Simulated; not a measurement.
# Cu2La2Se2O2, r2SCAN: a self-consistent calculation at fixed positions

Program: an electronic-structure code (development build), plane waves with its own PAW datasets. The cell is strained, with displaced atoms. It was generated, and needn't be a real material.

## Input

Lengths are in Å, energies in eV and positions fractional. Keys for the starting density, mixing and convergence are left out.

```yaml
crystal:
  lattice:
    - [4.202443, -0.019219, 0.004589]
    - [-0.019219, 4.157899, -0.042011]
    - [0.009925, -0.090874, 8.793679]
  atoms:
    - { symbol: Cu, position: [0.226445, 0.765168, 0.495433] }
    - { symbol: Cu, position: [0.728142, 0.256681, 0.504748] }
    - { symbol: La, position: [0.230268, 0.248159, 0.137107] }
    - { symbol: La, position: [0.749582, 0.746178, 0.852877] }
    - { symbol: Se, position: [0.298974, 0.250862, 0.669741] }
    - { symbol: Se, position: [0.771103, 0.745087, 0.339482] }
    - { symbol: O, position: [0.253173, 0.723693, 0.009193] }
    - { symbol: O, position: [0.7486, 0.272004, 0.990697] }
kpoints:
  mp_grid: { grid: [4, 4, 2], shift: [0.0, 0.5, 0.5] }
magnetization:
  spin_polarized: true
scf:
  occupations: { method: fermi_dirac }
hamiltonian:
  pseudopotentials: { kind: paw }
  xc: r2scan
basis:
  ecutwfc: 500
```

## Result

- Free energy: -37897.3412 eV per cell, -4737.1677 eV per atom (its zero depends on the PAW datasets)
- Energy extrapolated to zero smearing: -37897.3412 eV per cell
- Valence electrons: 104
- k-points at the start of the run: 16
- Spin: collinear, with every site's spin moment under 0.01 μB

Electrons near each atom are the smooth valence density's integral over a sphere (radii in Å: Cu 1.40, La 1.40, Se 1.40, O 0.95). The spheres may overlap, only waves up to 11 Å⁻¹ are summed, and the values aren't ionic charges.

| Atom | Electrons |
|---|---|
| Cu 1 | 18.49 |
| Cu 2 | 18.54 |
| La 3 | 8.18 |
| La 4 | 8.16 |
| Se 5 | 15.20 |
| Se 6 | 15.22 |
| O 7 | 5.70 |
| O 8 | 5.70 |

Long-wave Fourier components of the smooth valence density, as its integral over the cell times exp(-iG·r), in electrons:

| h k l | d, Å | Re | Im |
|---|---|---|---|
| 0 0 1 | 8.792 | -28.4 | 0.85 |
| 0 0 2 | 4.396 | 28.4 | 0.52 |
| 1 0 0 | 4.202 | -1.45 | 0.56 |
| 0 1 0 | 4.157 | -1.31 | -0.10 |
| 1 0 1 | 3.795 | 11.8 | -6.52 |
| 1 0 -1 | 3.788 | -9.64 | 4.28 |
| 0 1 -1 | 3.788 | -16.6 | -0.91 |
| 0 1 1 | 3.729 | 12.1 | -0.79 |
| 0 1 -2 | 3.052 | 27.6 | 0.81 |
| 1 0 2 | 3.041 | -25.0 | 4.25 |
| 1 0 -2 | 3.034 | 27.1 | -3.46 |
| 0 1 2 | 2.990 | -27.8 | 0.29 |
| 1 -1 0 | 2.969 | -8.52 | -10.6 |
| 1 1 0 | 2.942 | 9.17 | 6.04 |

This state isn't known to be the ground state.
